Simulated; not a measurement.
# Pb2Ga4O8, a composed functional: a self-consistent calculation at fixed positions

Program: an electronic-structure code (development build), plane waves with its own PAW datasets. The cell is a crystal's, with a point defect. It was generated, and needn't be a real material.

## Input

Lengths are in Å, energies in eV and positions fractional. Keys for the starting density, mixing and convergence are left out.

```yaml
crystal:
  lattice:
    - [-8.271352, -0.046997, 0.037038]
    - [-0.022547, -0.010842, 5.06486]
    - [0.014552, 4.548057, 2.522643]
  atoms:
    - { symbol: Pb, position: [0.765214, 0.959966, 0.06881] }
    - { symbol: Ga, position: [0.255202, 0.036107, 0.936794] }
    - { symbol: Ga, position: [0.944904, 0.277738, 0.369825] }
    - { symbol: Ga, position: [0.054256, 0.635983, 0.667056] }
    - { symbol: Ga, position: [0.557454, 0.251067, 0.358729] }
    - { symbol: Pb, position: [0.457891, 0.647024, 0.661804] }
    - { symbol: O, position: [0.948864, 0.623517, 0.36594] }
    - { symbol: O, position: [0.06503, 0.995057, 0.649724] }
    - { symbol: O, position: [0.54411, 0.65172, 0.346724] }
    - { symbol: O, position: [0.433448, 0.014812, 0.633779] }
    - { symbol: O, position: [0.998325, 0.321464, 0.010585] }
    - { symbol: O, position: [0.489714, 0.349573, 0.010358] }
    - { symbol: O, position: [0.749923, 0.133972, 0.404042] }
    - { symbol: O, position: [0.253522, 0.513315, 0.627476] }
kpoints:
  mp_grid: { grid: [2, 4, 4], shift: [0.0, 0.5, 0.0] }
magnetization:
  spin_polarized: false
scf:
  occupations: { method: methfessel_paxton, width: 0.0357 }
  lower_state_search: "off"
hamiltonian:
  pseudopotentials: { kind: paw }
  xc: { exchange: { rpbe: 0.81, b88: 0.19 }, correlation: lda }
basis:
  ecutwfc: 420
```

## Result

- Free energy: -43949.2134 eV per cell, -3139.2295 eV per atom (its zero depends on the PAW datasets)
- Energy extrapolated to zero smearing: -43949.2134 eV per cell
- Valence electrons: 128
- k-points at the start of the run: 16
- Spin: not polarised

Electrons near each atom are the smooth valence density's integral over a sphere (radii in Å: Pb 1.40, Ga 1.40, O 0.95). The spheres may overlap, only waves up to 11 Å⁻¹ are summed, and the values aren't ionic charges.

| Atom | Electrons |
|---|---|
| Pb 1 | 11.99 |
| Ga 2 | 11.85 |
| Ga 3 | 14.14 |
| Ga 4 | 13.79 |
| Ga 5 | 14.42 |
| Pb 6 | 14.10 |
| O 7 | 5.89 |
| O 8 | 5.86 |
| O 9 | 5.92 |
| O 10 | 6.02 |
| O 11 | 5.81 |
| O 12 | 6.09 |
| O 13 | 5.99 |
| O 14 | 5.94 |

Long-wave Fourier components of the smooth valence density, as the integral over the cell of the density times exp(-iG·r), in electrons:

| h k l | d, Å | Re | Im |
|---|---|---|---|
| 1 0 0 | 8.271 | 0.08 | -0.34 |
| 0 0 1 | 4.553 | -16.2 | 1.60 |
| 0 1 0 | 4.434 | 1.92 | -9.84 |
| 0 1 1 | 4.418 | -4.62 | -6.82 |
| 2 0 0 | 4.135 | 27.8 | 2.06 |
| 1 0 -1 | 4.008 | -30.5 | -4.11 |
| 1 0 1 | 3.970 | 30.2 | -1.64 |
| 1 1 0 | 3.930 | 6.97 | 4.65 |
| 1 1 1 | 3.901 | -6.71 | -5.94 |
| 1 -1 -1 | 3.893 | 12.0 | -6.86 |
| 1 -1 0 | 3.886 | -10.2 | 4.77 |
| 2 0 -1 | 3.079 | -25.5 | 3.77 |
| 2 1 0 | 3.045 | -26.0 | -0.87 |
| 2 0 1 | 3.044 | -21.7 | 0.92 |

This state isn't known to be the ground state.
